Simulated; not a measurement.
# MoCH3F3, r2SCAN: a self-consistent calculation at fixed positions

Program: an electronic-structure code (development build), plane waves with its own PAW datasets. The system is an isolated atom, molecule or cluster in a periodic box.

## Input

Lengths are in Å, energies in eV and positions fractional. Keys for the starting density, mixing and convergence are left out.

```yaml
crystal:
  lattice:
    - [15.236401, 0.0, 0.0]
    - [0.0, 14.130127, 0.0]
    - [0.0, 0.0, 12.521089]
  atoms:
    - { symbol: Mo, position: [0.475909526, 0.4995576, 0.494511463], spin: 2 }
    - { symbol: C, position: [0.599312582, 0.558026961, 0.495878067] }
    - { symbol: H, position: [0.617703161, 0.59157906, 0.565988457] }
    - { symbol: H, position: [0.646905857, 0.495648276, 0.488958942] }
    - { symbol: H, position: [0.608540204, 0.606664597, 0.429665841] }
    - { symbol: F, position: [0.42474347, 0.619261449, 0.442426956] }
    - { symbol: F, position: [0.353094143, 0.444541318, 0.511710781] }
    - { symbol: F, position: [0.524785105, 0.380738551, 0.570334159] }
kpoints:
  mp_grid: { grid: [1, 1, 1], shift: [0.0, 0.0, 0.0] }
magnetization:
  spin_polarized: true
scf:
  occupations: { method: fermi_dirac, width: 0.0178 }
hamiltonian:
  pseudopotentials: { kind: paw }
  xc: r2scan
total_charge: -1
basis:
  ecutwfc: 500
```

## Result

- Free energy: -7698.1785 eV per cell, -962.2723 eV per atom (its zero depends on the PAW datasets)
- Energy extrapolated to zero smearing: -7698.1785 eV per cell
- Valence electrons: 43
- k-points at the start of the run: 1
- Spin: collinear
- Total spin moment of the cell: about 3.0 μB

Electrons near each atom are the smooth valence density's integral over a sphere (radii in Å: Mo 1.40, C 1.06, H 0.66, F 0.96). The spheres may overlap, only waves up to 11 Å⁻¹ are summed, and the values aren't ionic charges. The spin moments are the program's own, from other spheres that don't overlap.

| Atom | Electrons | Spin moment, μB |
|---|---|---|
| Mo 1 | 12.59 | 1.42 |
| C 2 | 4.54 | -0.01 |
| H 3 | 0.95 | 0.01 |
| H 4 | 0.81 | 0.00 |
| H 5 | 0.88 | 0.00 |
| F 6 | 6.72 | 0.03 |
| F 7 | 6.71 | 0.03 |
| F 8 | 6.69 | 0.02 |

Long-wave Fourier components of the smooth valence density, as its integral over the cell times exp(-iG·r), in electrons:

| h k l | d, Å | Re | Im |
|---|---|---|---|
| 1 0 0 | 15.236 | -36.6 | -5.54 |
| 0 1 0 | 14.130 | -37.1 | 0.00 |
| 0 0 1 | 12.521 | -40.4 | 0.42 |
| 1 1 0 | 10.361 | 30.9 | 4.97 |
| 1 -1 0 | 10.361 | 31.9 | 4.88 |
| 1 0 1 | 9.674 | 33.2 | 4.94 |
| 1 0 -1 | 9.674 | 35.5 | 5.94 |
| 0 1 1 | 9.371 | 39.1 | -0.33 |
| 0 1 -1 | 9.371 | 30.9 | 0.23 |
| 1 1 1 | 7.982 | -32.0 | -5.04 |
| 1 1 -1 | 7.982 | -26.0 | -4.52 |
| 1 -1 1 | 7.982 | -25.8 | -4.04 |
| 1 -1 -1 | 7.982 | -34.8 | -5.76 |
| 2 0 0 | 7.618 | 21.7 | 7.53 |

This state isn't known to be the ground state.
